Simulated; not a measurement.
# Cu2S4Sb2, LDA with spin-orbit coupling: a self-consistent calculation at fixed positions

Program: an electronic-structure code (development build), plane waves with its own PAW datasets. The cell is a known structure type with other elements put in, at an estimated volume. It was generated, and needn't be a real material.

## Input

Lengths are in Å, energies in eV and positions fractional. Keys for the starting density, mixing and convergence are left out.

```yaml
crystal:
  lattice:
    - [5.70638565, 0.0, 0.0]
    - [-0.00697116, 5.70344819, 0.0]
    - [-2.66351496, -2.66891009, 5.52668524]
  atoms:
    - { symbol: Cu, position: [0.3684, 0.6338, 0.7495], spin: 1, spin_axis: [-0.39811, -0.39892, 0.82606] }
    - { symbol: Cu, position: [0.6316, 0.3662, 0.2505], spin: 1, spin_axis: [-0.39811, -0.39892, 0.82606] }
    - { symbol: S, position: [0.3091, 0.1319, 0.7399] }
    - { symbol: S, position: [0.6909, 0.8681, 0.2601] }
    - { symbol: Sb, position: [0.10271, 0.89721, 0.25] }
    - { symbol: Sb, position: [0.89729, 0.10279, 0.75] }
    - { symbol: S, position: [0.1319, 0.3093, 0.2406] }
    - { symbol: S, position: [0.8681, 0.6907, 0.7594] }
kpoints:
  mp_grid: { grid: [4, 4, 3], shift: [0.5, 0.0, 0.5] }
magnetization:
  noncollinear: true
  spin_orbit: true
scf:
  occupations: { method: fermi_dirac }
hamiltonian:
  pseudopotentials: { kind: paw_fr }
  xc: lda
basis:
  ecutwfc: 420
```

## Result

- Free energy: -29265.3589 eV per cell, -3658.1699 eV per atom (its zero depends on the PAW datasets)
- Energy extrapolated to zero smearing: -29265.3540 eV per cell
- Valence electrons: 92
- k-points at the start of the run: 24
- Spin: spinor wavefunctions, with every site's spin moment under 0.01 μB

Electrons near each atom are the smooth valence density's integral over a sphere (radii in Å: Cu 1.40, S 1.32, Sb 1.40). The spheres may overlap, only waves up to 11 Å⁻¹ are summed, and the values aren't ionic charges.

| Atom | Electrons |
|---|---|
| Cu 1 | 17.95 |
| Cu 2 | 17.95 |
| S 3 | 5.26 |
| S 4 | 5.26 |
| Sb 5 | 13.13 |
| Sb 6 | 13.13 |
| S 7 | 5.26 |
| S 8 | 5.26 |

Long-wave Fourier components of the smooth valence density, as the integral over the cell of the density times exp(-iG·r), in electrons:

| h k l | d, Å | Re | Im |
|---|---|---|---|
| 0 0 1 | 5.527 | -0.15 | 0.00 |
| 1 0 0 | 5.139 | -1.17 | 0.00 |
| 0 1 0 | 5.136 | -0.84 | 0.00 |
| 1 0 -1 | 5.000 | -11.9 | 0.00 |
| 0 1 -1 | 4.999 | 12.3 | 0.00 |
| 1 -1 0 | 4.037 | 9.46 | 0.00 |
| 1 1 -1 | 4.027 | -0.54 | 0.00 |
| 1 1 0 | 3.330 | 38.2 | 0.00 |
| 1 -1 1 | 3.260 | -37.5 | 0.00 |
| 1 -1 -1 | 3.259 | 37.5 | 0.00 |
| 1 1 -2 | 3.184 | -37.2 | 0.00 |
| 1 0 1 | 3.143 | 12.3 | 0.00 |
| 0 1 1 | 3.142 | -12.5 | 0.00 |
| 0 1 -2 | 3.049 | 4.62 | 0.00 |

This state isn't known to be the ground state.
